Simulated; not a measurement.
# ZrGaNi, PBE: a self-consistent calculation at fixed positions

Program: an electronic-structure code (development build), plane waves with its own PAW datasets. The cell is a crystal's, with a point defect. It was generated, and needn't be a real material.

## Input

Lengths are in Å, energies in eV and positions fractional. Keys for the starting density, mixing and convergence are left out.

```yaml
crystal:
  lattice:
    - [-0.018858, 3.016848, 3.081639]
    - [2.998949, -0.003427, 3.066208]
    - [3.026511, 3.02898, -0.030989]
  atoms:
    - { symbol: Zr, position: [0.524651, 0.506062, 0.484845] }
    - { symbol: Ga, position: [0.998507, 0.001388, 0.01827] }
    - { symbol: Ni, position: [0.72628, 0.740621, 0.762368] }
kpoints:
  mp_grid: { grid: [5, 5, 5], shift: [0.5, 0.0, 0.5] }
magnetization:
  spin_polarized: false
scf:
  occupations: { method: fermi_dirac, width: 0.108 }
  lower_state_search: "off"
hamiltonian:
  pseudopotentials: { kind: paw }
  xc: pbe
basis:
  ecutwfc: 420
```

## Result

- Free energy: -13807.9259 eV per cell, -4602.6420 eV per atom (its zero depends on the PAW datasets)
- Energy extrapolated to zero smearing: -13807.8474 eV per cell
- Valence electrons: 43
- k-points at the start of the run: 63
- Spin: not polarised

Electrons near each atom are the smooth valence density's integral over a sphere (radii in Å: Zr 1.40, Ga 1.40, Ni 1.38). The spheres may overlap, only waves up to 11 Å⁻¹ are summed, and the values aren't ionic charges.

| Atom | Electrons |
|---|---|
| Zr 1 | 10.01 |
| Ga 2 | 12.11 |
| Ni 3 | 17.87 |

Long-wave Fourier components of the smooth valence density, as the integral over the cell of the density times exp(-iG·r), in electrons:

| h k l | d, Å | Re | Im |
|---|---|---|---|
| 0 0 1 | 3.543 | 4.02 | 12.8 |
| 1 0 0 | 3.524 | 0.79 | 15.6 |
| 0 1 0 | 3.501 | 2.06 | 14.7 |
| 1 1 1 | 3.496 | 4.82 | -14.9 |
| 1 1 0 | 3.089 | 1.67 | -4.02 |
| 1 0 1 | 3.025 | 1.32 | -2.29 |
| 0 1 1 | 3.022 | 1.26 | -0.54 |
| 1 0 -1 | 2.177 | 21.8 | 2.50 |
| 0 1 -1 | 2.167 | 21.9 | 1.80 |
| 2 1 1 | 2.156 | 21.5 | 1.37 |
| 1 2 1 | 2.144 | 21.6 | 0.69 |
| 1 1 2 | 2.141 | 21.6 | -1.08 |
| 1 -1 0 | 2.135 | 21.8 | 0.70 |
| 1 1 -1 | 1.866 | 1.06 | 10.9 |

This state isn't known to be the ground state. Spin polarisation was switched off, and a magnetic state may lie much lower.
